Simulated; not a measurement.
# InSb, PBE: a self-consistent calculation at fixed positions

Program: an electronic-structure code (development build), plane waves with its own PAW datasets. The cell is a known structure type with other elements put in, then strained and with its atoms displaced. It was generated, and needn't be a real material.

## Input

Lengths are in Å, energies in eV and positions fractional. Keys for the starting density, mixing and convergence are left out.

```yaml
crystal:
  lattice:
    - [0.018547, 3.421419, 3.320246]
    - [3.416509, -0.045625, 3.384418]
    - [3.295212, 3.364295, 0.075671]
  atoms:
    - { symbol: In, position: [0.023254, 0.97432, 0.995069] }
    - { symbol: Sb, position: [0.255216, 0.205275, 0.254027] }
kpoints:
  mp_grid: { grid: [5, 5, 5], shift: [0.0, 0.0, 0.5] }
magnetization:
  spin_polarized: false
scf:
  occupations: { method: fermi_dirac, width: 0.0104 }
  lower_state_search: "off"
hamiltonian:
  pseudopotentials: { kind: paw }
  xc: pbe
basis:
  ecutwfc: 420
```

## Result

- Free energy: -12082.4989 eV per cell, -6041.2495 eV per atom (its zero depends on the PAW datasets)
- Energy extrapolated to zero smearing: -12082.4989 eV per cell
- Valence electrons: 28
- k-points at the start of the run: 63
- Spin: not polarised

Electrons near each atom are the smooth valence density's integral over a sphere (radii in Å: In 1.40, Sb 1.40). The spheres may overlap, only waves up to 11 Å⁻¹ are summed, and the values aren't ionic charges.

| Atom | Electrons |
|---|---|
| In 1 | 11.41 |
| Sb 2 | 13.11 |

Long-wave Fourier components of the smooth valence density, as its integral over the cell times exp(-iG·r), in electrons:

| h k l | d, Å | Re | Im |
|---|---|---|---|
| 0 1 0 | 3.967 | 12.1 | -8.90 |
| 1 1 1 | 3.897 | 6.75 | 10.9 |
| 1 0 0 | 3.864 | 8.63 | -12.0 |
| 0 0 1 | 3.779 | 8.68 | -10.2 |
| 1 0 1 | 3.414 | -1.50 | -0.38 |
| 0 1 1 | 3.343 | -1.27 | -0.87 |
| 1 1 0 | 3.312 | -1.13 | -2.23 |
| 1 -1 0 | 2.426 | 12.7 | -4.08 |
| 1 2 1 | 2.404 | 12.2 | 4.69 |
| 2 1 1 | 2.383 | 12.9 | 0.73 |
| 0 1 -1 | 2.372 | 12.6 | 2.89 |
| 1 1 2 | 2.353 | 12.7 | 1.83 |
| 1 0 -1 | 2.305 | 12.5 | -1.07 |
| 1 -1 1 | 2.072 | 2.76 | -7.05 |

This state isn't known to be the ground state.
